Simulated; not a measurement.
# NaClH3, a composed functional: a self-consistent calculation at fixed positions

Program: an electronic-structure code (development build), plane waves with its own PAW datasets. The cell is a known structure type with other elements put in, then strained and with its atoms displaced. It was generated, and needn't be a real material.

## Input

Lengths are in Å, energies in eV and positions fractional. Keys for the starting density, mixing and convergence are left out.

```yaml
crystal:
  lattice:
    - [3.847659, 0.087723, -0.11582]
    - [0.087723, 3.60338, 0.081628]
    - [-0.11582, 0.081628, 3.69684]
  atoms:
    - { symbol: Na, position: [0.491867, 0.530651, 0.525663] }
    - { symbol: Cl, position: [0.039796, 0.005785, 0.025284] }
    - { symbol: H, position: [0.056886, 0.051603, 0.5176] }
    - { symbol: H, position: [0.49336, 0.001875, 0.000248] }
    - { symbol: H, position: [0.039408, 0.44582, 0.99064] }
kpoints:
  mp_grid: { grid: [5, 5, 5], shift: [0.0, 0.0, 0.0] }
magnetization:
  spin_polarized: false
scf:
  occupations: { method: tetrahedron }
  lower_state_search: "off"
hamiltonian:
  pseudopotentials: { kind: paw }
  xc: { exchange: r2scan, correlation: pbe }
basis:
  ecutwfc: 500
```

## Result

- Free energy: -2616.0666 eV per cell, -523.2133 eV per atom (its zero depends on the PAW datasets)
- Valence electrons: 19
- k-points at the start of the run: 63
- Spin: not polarised

Electrons near each atom are the smooth valence density's integral over a sphere (radii in Å: Na 1.40, Cl 1.28, H 0.66). The spheres may overlap, only waves up to 11 Å⁻¹ are summed, and the values aren't ionic charges.

| Atom | Electrons |
|---|---|
| Na 1 | 8.19 |
| Cl 2 | 6.38 |
| H 3 | 0.64 |
| H 4 | 0.64 |
| H 5 | 0.66 |

Long-wave Fourier components of the smooth valence density, as its integral over the cell times exp(-iG·r), in electrons:

| h k l | d, Å | Re | Im |
|---|---|---|---|
| 1 0 0 | 3.839 | -2.13 | -1.99 |
| 0 0 1 | 3.689 | -1.93 | 0.60 |
| 0 1 0 | 3.598 | -1.76 | 0.71 |
| 1 0 -1 | 2.748 | 8.50 | 1.07 |
| 1 1 0 | 2.692 | 8.30 | -2.13 |
| 0 1 1 | 2.638 | 8.14 | -2.65 |
| 1 0 1 | 2.580 | 8.00 | -1.54 |
| 1 -1 0 | 2.563 | 8.08 | 1.23 |
| 0 1 -1 | 2.517 | 8.12 | 0.11 |
| 1 1 -1 | 2.184 | -5.35 | -0.05 |
| 1 -1 -1 | 2.183 | -4.88 | -2.12 |
| 1 1 1 | 2.165 | -5.16 | 1.27 |
| 1 -1 1 | 2.034 | -5.38 | -0.68 |
| 2 0 0 | 1.919 | 7.28 | -0.54 |

This state isn't known to be the ground state.
